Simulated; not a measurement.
# K2Sn2As2, r2SCAN: a self-consistent calculation at fixed positions

Program: an electronic-structure code (development build), plane waves with its own PAW datasets. The cell is strained, with displaced atoms. It was generated, and needn't be a real material.

## Input

Lengths are in Å, energies in eV and positions fractional. Keys for the starting density, mixing and convergence are left out.

```yaml
crystal:
  lattice:
    - [4.128409, 0.012864, -0.025295]
    - [-2.053064, 3.606883, -0.005873]
    - [-0.079031, -0.066815, 12.969124]
  atoms:
    - { symbol: K, position: [0.338191, 0.655328, 0.022152] }
    - { symbol: K, position: [0.64369, 0.290602, 0.511483] }
    - { symbol: Sn, position: [0.015486, 0.036959, 0.290265] }
    - { symbol: Sn, position: [0.955161, 0.97907, 0.777221] }
    - { symbol: As, position: [0.338495, 0.62237, 0.661202] }
    - { symbol: As, position: [0.706252, 0.355768, 0.184931] }
kpoints:
  mp_grid: { grid: [5, 5, 2], shift: [0.5, 0.0, 0.0] }
magnetization:
  spin_polarized: false
scf:
  occupations: { method: fermi_dirac }
  lower_state_search: "off"
hamiltonian:
  pseudopotentials: { kind: paw }
  xc: r2scan
basis:
  ecutwfc: 500
```

## Result

- Free energy: -24893.9451 eV per cell, -4148.9908 eV per atom (its zero depends on the PAW datasets)
- Energy extrapolated to zero smearing: -24893.9447 eV per cell
- Valence electrons: 76
- k-points at the start of the run: 26
- Spin: not polarised

Electrons near each atom are the smooth valence density's integral over a sphere (radii in Å: K 1.40, Sn 1.40, As 1.40). The spheres may overlap, only waves up to 11 Å⁻¹ are summed, and the values aren't ionic charges.

| Atom | Electrons |
|---|---|
| K 1 | 7.85 |
| K 2 | 7.88 |
| Sn 3 | 12.19 |
| Sn 4 | 12.12 |
| As 5 | 14.05 |
| As 6 | 14.09 |

Long-wave Fourier components of the smooth valence density, as the integral over the cell of the density times exp(-iG·r), in electrons:

| h k l | d, Å | Re | Im |
|---|---|---|---|
| 0 0 1 | 12.968 | -3.10 | -1.34 |
| 0 0 2 | 6.484 | -22.6 | -15.5 |
| 0 0 3 | 4.323 | 2.25 | 2.59 |
| 0 1 0 | 3.613 | -1.33 | -2.80 |
| 1 0 0 | 3.594 | 2.71 | 2.54 |
| 1 -1 0 | 3.575 | 3.65 | 5.14 |
| 0 1 -1 | 3.490 | 15.9 | 3.19 |
| 1 0 -1 | 3.477 | -11.8 | 2.88 |
| 0 1 1 | 3.471 | -17.7 | 3.50 |
| 1 -1 -1 | 3.451 | 15.5 | -3.93 |
| 1 0 1 | 3.450 | 15.0 | -1.50 |
| 1 -1 1 | 3.442 | -17.4 | 4.47 |
| 0 0 4 | 3.242 | 13.5 | 1.66 |
| 0 1 -2 | 3.170 | -13.2 | -17.3 |

This state isn't known to be the ground state.
